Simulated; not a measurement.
# PdCoO2, PBEsol: a self-consistent calculation at fixed positions

Program: an electronic-structure code (development build), plane waves with its own PAW datasets. The cell is strained, with displaced atoms. It was generated, and needn't be a real material.

## Input

Lengths are in Å, energies in eV and positions fractional. Keys for the starting density, mixing and convergence are left out.

```yaml
crystal:
  lattice:
    - [1.429549, 2.494751, 0.024036]
    - [-1.397844, 2.476446, 0.01887]
    - [0.000253, -1.605171, 5.983838]
  atoms:
    - { symbol: Pd, position: [0.991468, 0.01878, 0.013667] }
    - { symbol: Co, position: [0.51007, 0.482138, 0.494453] }
    - { symbol: O, position: [0.16269, 0.099452, 0.339058] }
    - { symbol: O, position: [0.895528, 0.896076, 0.668717] }
kpoints:
  mp_grid: { grid: [7, 7, 3], shift: [0.0, 0.5, 0.0] }
magnetization:
  spin_polarized: false
scf:
  occupations: { method: gaussian, width: 0.0673 }
  lower_state_search: "off"
hamiltonian:
  pseudopotentials: { kind: paw }
  xc: pbesol
basis:
  ecutwfc: 420
```

## Result

- Free energy: -13119.5772 eV per cell, -3279.8943 eV per atom (its zero depends on the PAW datasets)
- Energy extrapolated to zero smearing: -13119.5767 eV per cell
- Valence electrons: 47
- k-points at the start of the run: 74
- Spin: not polarised

Electrons near each atom are the smooth valence density's integral over a sphere (radii in Å: Pd 1.40, Co 1.39, O 0.95). The spheres may overlap, only waves up to 11 Å⁻¹ are summed, and the values aren't ionic charges.

| Atom | Electrons |
|---|---|
| Pd 1 | 17.39 |
| Co 2 | 17.89 |
| O 3 | 5.74 |
| O 4 | 5.64 |

Long-wave Fourier components of the smooth valence density, as its integral over the cell times exp(-iG·r), in electrons:

| h k l | d, Å | Re | Im |
|---|---|---|---|
| 0 0 1 | 5.997 | -5.26 | -1.75 |
| 0 0 2 | 2.999 | 19.7 | -0.94 |
| 1 1 -1 | 2.456 | 4.40 | -0.82 |
| 1 0 0 | 2.452 | 3.32 | 0.30 |
| 0 1 0 | 2.424 | 4.28 | -2.27 |
| 1 1 0 | 2.406 | 21.0 | -0.19 |
| 1 0 -1 | 2.376 | 22.1 | -0.13 |
| 0 1 -1 | 2.355 | 20.6 | 0.58 |
| 1 0 1 | 2.176 | 12.2 | 0.77 |
| 1 1 -2 | 2.159 | 12.4 | 1.40 |
| 0 1 1 | 2.152 | 12.0 | -0.10 |
| 1 1 1 | 2.062 | -7.57 | -0.93 |
| 1 0 -2 | 2.026 | -8.03 | 3.76 |
| 0 1 -2 | 2.017 | -7.56 | -0.34 |

This state isn't known to be the ground state.
